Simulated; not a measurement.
# Nb3Hf3Ge3, PBE: a self-consistent calculation at fixed positions

Program: an electronic-structure code (development build), plane waves with its own PAW datasets. The cell is a known structure type with other elements put in, then strained and with its atoms displaced. It was generated, and needn't be a real material.

## Input

Lengths are in Å, energies in eV and positions fractional. Keys for the starting density, mixing and convergence are left out.

```yaml
crystal:
  lattice:
    - [6.995298, 0.006629, 0.026278]
    - [-3.491909, 6.056095, -0.059727]
    - [0.014589, -0.029867, 3.869543]
  atoms:
    - { symbol: Nb, position: [0.573386, 0.008851, 0.541641] }
    - { symbol: Nb, position: [0.404638, 0.407398, 0.471783] }
    - { symbol: Nb, position: [0.968549, 0.566081, 0.529776] }
    - { symbol: Hf, position: [0.249565, 0.037303, 0.94562] }
    - { symbol: Hf, position: [0.734107, 0.719456, 0.028484] }
    - { symbol: Hf, position: [0.992322, 0.236111, 0.002828] }
    - { symbol: Ge, position: [0.350271, 0.677437, 0.962024] }
    - { symbol: Ge, position: [0.673275, 0.374523, 0.023131] }
    - { symbol: Ge, position: [0.009195, 0.986995, 0.505442] }
kpoints:
  mp_grid: { grid: [3, 3, 5], shift: [0.0, 0.5, 0.0] }
magnetization:
  spin_polarized: false
scf:
  occupations: { method: fermi_dirac }
  lower_state_search: "off"
hamiltonian:
  pseudopotentials: { kind: paw }
  xc: pbe
basis:
  ecutwfc: 420
```

## Result

- Free energy: -73706.2685 eV per cell, -8189.5854 eV per atom (its zero depends on the PAW datasets)
- Energy extrapolated to zero smearing: -73706.1868 eV per cell
- Valence electrons: 159
- k-points at the start of the run: 23
- Spin: not polarised

Electrons near each atom are the smooth valence density's integral over a sphere (radii in Å: Nb 1.40, Hf 1.40, Ge 1.40). The spheres may overlap, only waves up to 11 Å⁻¹ are summed, and the values aren't ionic charges.

| Atom | Electrons |
|---|---|
| Nb 1 | 11.19 |
| Nb 2 | 11.35 |
| Nb 3 | 11.29 |
| Hf 4 | 24.41 |
| Hf 5 | 24.47 |
| Hf 6 | 24.17 |
| Ge 7 | 13.21 |
| Ge 8 | 13.70 |
| Ge 9 | 13.73 |

Long-wave Fourier components of the smooth valence density, as its integral over the cell times exp(-iG·r), in electrons:

| h k l | d, Å | Re | Im |
|---|---|---|---|
| 1 0 0 | 6.063 | 12.2 | 2.13 |
| 0 1 0 | 6.059 | 10.1 | -4.52 |
| 1 -1 0 | 6.053 | 24.3 | -5.93 |
| 0 0 1 | 3.869 | 44.1 | 6.57 |
| 1 1 0 | 3.501 | -0.81 | -34.9 |
| 2 -1 0 | 3.498 | 5.44 | 15.6 |
| 1 -2 0 | 3.495 | 4.49 | -16.4 |
| 0 1 -1 | 3.284 | -0.84 | -10.9 |
| 1 -1 1 | 3.281 | 13.0 | -4.82 |
| 1 0 -1 | 3.263 | -9.63 | 2.24 |
| 1 0 1 | 3.260 | 12.1 | 3.01 |
| 1 -1 -1 | 3.239 | 7.69 | 8.01 |
| 0 1 1 | 3.238 | -1.07 | 6.57 |
| 2 0 0 | 3.032 | -3.21 | 1.85 |

This state isn't known to be the ground state.
